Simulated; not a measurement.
# Ba2Fe2O6, r2SCAN +U: a self-consistent calculation at fixed positions

Program: an electronic-structure code (development build), plane waves with its own PAW datasets. The cell is a known structure type with other elements put in, at an estimated volume. It was generated, and needn't be a real material.

## Input

Lengths are in Å, energies in eV and positions fractional. Keys for the starting density, mixing and convergence are left out.

```yaml
crystal:
  lattice:
    - [3.96428966, 0.0, 0.0]
    - [0.0, 3.96428966, 0.0]
    - [0.0, 0.0, 7.9646562]
  atoms:
    - { symbol: Ba, position: [0.0, 0.0, 0.0] }
    - { symbol: Ba, position: [0.0, 0.0, 0.5] }
    - { symbol: Fe, position: [0.5, 0.5, 0.241] }
    - { symbol: Fe, position: [0.5, 0.5, 0.741] }
    - { symbol: O, position: [0.5, 0.5, 0.008] }
    - { symbol: O, position: [0.5, 0.5, 0.508] }
    - { symbol: O, position: [0.5, 0.0, 0.2575] }
    - { symbol: O, position: [0.5, 0.0, 0.7575] }
    - { symbol: O, position: [0.0, 0.5, 0.2575] }
    - { symbol: O, position: [0.0, 0.5, 0.7575] }
kpoints:
  mp_grid: { grid: [5, 5, 3], shift: [0.5, 0.5, 0.5] }
magnetization:
  spin_polarized: true
scf:
  occupations: { method: fermi_dirac }
hamiltonian:
  pseudopotentials: { kind: paw }
  xc: r2scan
  hubbard:
    projectors: all-electron-ortho-atomic
    sites: [{ species: Fe, l: d, u_eff: 4.66 }]
basis:
  ecutwfc: 500
```

## Result

- Free energy: -24313.7430 eV per cell, -2431.3743 eV per atom (its zero depends on the PAW datasets)
- Energy extrapolated to zero smearing: -24313.7007 eV per cell
- Valence electrons: 88
- k-points at the start of the run: 12
- Spin: collinear
- Total spin moment of the cell: about 8.2 μB

Electrons near each atom are the smooth valence density's integral over a sphere (radii in Å: Ba 1.40, Fe 1.40, O 0.95). The spheres may overlap, only waves up to 11 Å⁻¹ are summed, and the values aren't ionic charges. The spin moments are the program's own, from other spheres that don't overlap.

| Atom | Electrons | Spin moment, μB |
|---|---|---|
| Ba 1 | 7.45 | 0.00 |
| Ba 2 | 7.45 | 0.00 |
| Fe 3 | 15.98 | 3.68 |
| Fe 4 | 15.98 | 3.68 |
| O 5 | 5.70 | 0.01 |
| O 6 | 5.70 | 0.01 |
| O 7 | 5.69 | -0.01 |
| O 8 | 5.69 | -0.01 |
| O 9 | 5.69 | -0.01 |
| O 10 | 5.69 | -0.01 |

Long-wave Fourier components of the smooth valence density, as the integral over the cell of the density times exp(-iG·r), in electrons:

| h k l | d, Å | Re | Im |
|---|---|---|---|
| 0 0 2 | 3.982 | -24.8 | -1.98 |
| 0 1 0 | 3.964 | -25.0 | 0.00 |
| 1 0 0 | 3.964 | -25.0 | 0.00 |
| 0 1 2 | 2.809 | 18.6 | 3.33 |
| 0 1 -2 | 2.809 | 18.6 | -3.33 |
| 1 0 2 | 2.809 | 18.6 | 3.33 |
| 1 0 -2 | 2.809 | 18.6 | -3.33 |
| 1 1 0 | 2.803 | 18.6 | 0.00 |
| 1 -1 0 | 2.803 | 18.6 | 0.00 |
| 1 1 2 | 2.292 | 6.44 | -4.23 |
| 1 1 -2 | 2.292 | 6.44 | 4.23 |
| 1 -1 2 | 2.292 | 6.44 | -4.23 |
| 1 -1 -2 | 2.292 | 6.44 | 4.23 |
| 0 0 4 | 1.991 | 35.6 | 0.23 |

This state isn't known to be the ground state.
